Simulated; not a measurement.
# K2Au2ZnS, r2SCAN: a self-consistent calculation at fixed positions

Program: an electronic-structure code (development build), plane waves with its own PAW datasets. The cell is a crystal's, with a point defect. It was generated, and needn't be a real material.

## Input

Lengths are in Å, energies in eV and positions fractional. Keys for the starting density, mixing and convergence are left out.

```yaml
crystal:
  lattice:
    - [3.184697, 3.871492, -0.033937]
    - [3.208228, -3.890389, 0.051171]
    - [-0.017825, 0.070688, -6.294098]
  atoms:
    - { symbol: K, position: [0.424353, 0.615911, 0.74929] }
    - { symbol: K, position: [0.669701, 0.401159, 0.225661] }
    - { symbol: Au, position: [0.959307, 0.976973, 0.969357] }
    - { symbol: Au, position: [0.991653, 0.005094, 0.505828] }
    - { symbol: Zn, position: [0.843965, 0.239182, 0.770583] }
    - { symbol: S, position: [0.171452, 0.766341, 0.224871] }
kpoints:
  mp_grid: { grid: [4, 4, 3], shift: [0.0, 0.0, 0.0] }
magnetization:
  spin_polarized: false
scf:
  occupations: { method: fermi_dirac }
  lower_state_search: "off"
hamiltonian:
  pseudopotentials: { kind: paw }
  xc: r2scan
basis:
  ecutwfc: 500
```

## Result

- Free energy: -33642.5878 eV per cell, -5607.0980 eV per atom (its zero depends on the PAW datasets)
- Energy extrapolated to zero smearing: -33642.5200 eV per cell
- Valence electrons: 74
- k-points at the start of the run: 26
- Spin: not polarised

Electrons near each atom are the smooth valence density's integral over a sphere (radii in Å: K 1.40, Au 1.40, Zn 1.40, S 1.32). The spheres may overlap, only waves up to 11 Å⁻¹ are summed, and the values aren't ionic charges.

| Atom | Electrons |
|---|---|
| K 1 | 7.86 |
| K 2 | 7.90 |
| Au 3 | 18.27 |
| Au 4 | 18.01 |
| Zn 5 | 12.35 |
| S 6 | 5.43 |

Long-wave Fourier components of the smooth valence density, as its integral over the cell times exp(-iG·r), in electrons:

| h k l | d, Å | Re | Im |
|---|---|---|---|
| 0 0 1 | 6.293 | 3.03 | 9.71 |
| 0 1 0 | 4.949 | 21.8 | -3.52 |
| 1 0 0 | 4.920 | 29.4 | 12.4 |
| 0 1 -1 | 3.925 | -6.11 | -2.68 |
| 1 0 1 | 3.895 | -3.98 | 8.38 |
| 1 -1 0 | 3.880 | 18.8 | 6.24 |
| 1 0 -1 | 3.857 | 3.54 | -0.12 |
| 0 1 1 | 3.856 | 4.09 | 5.15 |
| 1 -1 1 | 3.336 | -19.6 | 1.10 |
| 1 -1 -1 | 3.271 | 15.9 | -1.21 |
| 1 1 0 | 3.196 | 43.8 | -1.83 |
| 0 0 2 | 3.146 | 2.18 | 3.36 |
| 1 1 -1 | 2.856 | -2.39 | -4.41 |
| 1 1 1 | 2.844 | 4.09 | 11.1 |

This state isn't known to be the ground state.
